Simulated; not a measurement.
# Ce2C4B4, PBE: a self-consistent calculation at fixed positions

Program: an electronic-structure code (development build), plane waves with its own PAW datasets. The cell is strained, with displaced atoms. It was generated, and needn't be a real material.

## Input

Lengths are in Å, energies in eV and positions fractional. Keys for the starting density, mixing and convergence are left out.

```yaml
crystal:
  lattice:
    - [5.305939, -0.006785, -0.029609]
    - [-0.006785, 5.305253, 0.007931]
    - [-0.021095, 0.00565, 3.757188]
  atoms:
    - { symbol: Ce, position: [0.009429, 0.974158, 0.989237] }
    - { symbol: Ce, position: [0.500001, 0.534261, 0.001449] }
    - { symbol: C, position: [0.182123, 0.645721, 0.553055] }
    - { symbol: C, position: [0.360993, 0.167669, 0.481854] }
    - { symbol: C, position: [0.827685, 0.322398, 0.481889] }
    - { symbol: C, position: [0.714318, 0.843915, 0.411713] }
    - { symbol: B, position: [0.37888, 0.869518, 0.480826] }
    - { symbol: B, position: [0.131273, 0.376115, 0.538944] }
    - { symbol: B, position: [0.636671, 0.181288, 0.490879] }
    - { symbol: B, position: [0.879484, 0.649678, 0.501731] }
kpoints:
  mp_grid: { grid: [4, 4, 5], shift: [0.0, 0.0, 0.0] }
magnetization:
  spin_polarized: false
scf:
  occupations: { method: fermi_dirac }
  lower_state_search: "off"
hamiltonian:
  pseudopotentials: { kind: paw }
  xc: pbe
basis:
  ecutwfc: 420
```

## Result

- Free energy: -14779.2291 eV per cell, -1477.9229 eV per atom (its zero depends on the PAW datasets)
- Energy extrapolated to zero smearing: -14779.0975 eV per cell
- Valence electrons: 52
- k-points at the start of the run: 42
- Spin: not polarised

Electrons near each atom are the smooth valence density's integral over a sphere (radii in Å: Ce 1.40, C 1.06, B 1.15). The spheres may overlap, only waves up to 11 Å⁻¹ are summed, and the values aren't ionic charges.

| Atom | Electrons |
|---|---|
| Ce 1 | 9.53 |
| Ce 2 | 9.53 |
| C 3 | 4.44 |
| C 4 | 4.31 |
| C 5 | 4.49 |
| C 6 | 4.28 |
| B 7 | 3.52 |
| B 8 | 3.80 |
| B 9 | 4.38 |
| B 10 | 3.96 |

Long-wave Fourier components of the smooth valence density, as its integral over the cell times exp(-iG·r), in electrons:

| h k l | d, Å | Re | Im |
|---|---|---|---|
| 1 0 0 | 5.306 | 0.09 | 0.16 |
| 0 1 0 | 5.305 | -0.36 | 2.59 |
| 0 0 1 | 3.757 | -5.56 | -0.76 |
| 1 -1 0 | 3.756 | 6.40 | -0.31 |
| 1 1 0 | 3.747 | 7.16 | 1.35 |
| 1 0 -1 | 3.082 | -2.43 | -2.20 |
| 0 1 1 | 3.070 | 0.64 | 1.33 |
| 0 1 -1 | 3.062 | 0.26 | 4.02 |
| 1 0 1 | 3.050 | 2.16 | 0.88 |
| 1 -1 -1 | 2.670 | 11.0 | 1.31 |
| 1 1 -1 | 2.661 | 10.8 | -3.08 |
| 2 0 0 | 2.653 | 1.95 | 0.99 |
| 0 2 0 | 2.653 | 1.56 | -0.26 |
| 1 1 1 | 2.645 | 9.66 | -0.37 |

This state isn't known to be the ground state.
